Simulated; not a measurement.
# BiCoF5, a composed functional: a self-consistent calculation at fixed positions

Program: an electronic-structure code (development build), plane waves with its own PAW datasets. The cell is a known structure type with other elements put in, then strained and with its atoms displaced. It was generated, and needn't be a real material.

## Input

Lengths are in Å, energies in eV and positions fractional. Keys for the starting density, mixing and convergence are left out.

```yaml
crystal:
  lattice:
    - [0.03867, 0.020748, 3.62142]
    - [3.893899, -3.233786, 1.832445]
    - [3.917498, 3.307699, -1.753119]
  atoms:
    - { symbol: Bi, position: [0.993051, 0.0064, 0.011077] }
    - { symbol: Co, position: [0.964475, 0.51154, 0.499621] }
    - { symbol: F, position: [0.975338, 0.748637, 0.723709] }
    - { symbol: F, position: [0.001837, 0.250671, 0.264659] }
    - { symbol: F, position: [0.542061, 0.499272, 0.500754] }
    - { symbol: F, position: [0.702765, 0.781917, 0.21756] }
    - { symbol: F, position: [0.275157, 0.216171, 0.784] }
kpoints:
  mp_grid: { grid: [4, 2, 2], shift: [0, 0, 0] }
magnetization:
  spin_polarized: false
scf:
  occupations: { method: fermi_dirac }
hamiltonian:
  pseudopotentials: { kind: paw }
  xc: { preset: r2scan0, exx: 0.082 }
basis:
  ecutwfc: 500
```

## Result

The hybrid ran on the mesh above. Its free energy and density were then corrected to a 6×4×4 mesh, by adding the change that an r2SCAN run showed between the two meshes.

- Free energy: -21586.5174 eV per cell, -3083.7882 eV per atom (its zero depends on the PAW datasets)
- Valence electrons: 67
- k-points at the start of the run: 12
- Spin: not polarised

Electrons near each atom are the smooth valence density's integral over a sphere (radii in Å: Bi 1.40, Co 1.39, F 0.96). The spheres may overlap, only waves up to 11 Å⁻¹ are summed, and the values aren't ionic charges.

| Atom | Electrons |
|---|---|
| Bi 1 | 12.87 |
| Co 2 | 18.97 |
| F 3 | 6.83 |
| F 4 | 6.84 |
| F 5 | 6.99 |
| F 6 | 6.82 |
| F 7 | 6.78 |

Long-wave Fourier components of the smooth valence density, as its integral over the cell times exp(-iG·r), in electrons:

| h k l | d, Å | Re | Im |
|---|---|---|---|
| 0 0 1 | 5.071 | -9.08 | -0.80 |
| 0 1 0 | 4.978 | -7.47 | 0.65 |
| 0 1 1 | 3.905 | 29.6 | -2.46 |
| 1 1 0 | 3.311 | -11.2 | -4.31 |
| 0 1 -1 | 3.280 | 28.1 | -1.18 |
| 1 0 -1 | 3.259 | -10.5 | -4.24 |
| 1 0 0 | 3.185 | 24.0 | 5.31 |
| 1 1 -1 | 3.155 | 24.5 | 4.18 |
| 0 0 2 | 2.535 | 4.16 | -1.50 |
| 1 1 1 | 2.502 | 1.03 | 1.40 |
| 0 2 0 | 2.489 | 3.64 | -2.24 |
| 1 2 0 | 2.465 | 1.30 | 1.02 |
| 1 0 -2 | 2.443 | 0.96 | 4.65 |
| 1 -1 -1 | 2.436 | 0.33 | 4.98 |

This state isn't known to be the ground state.
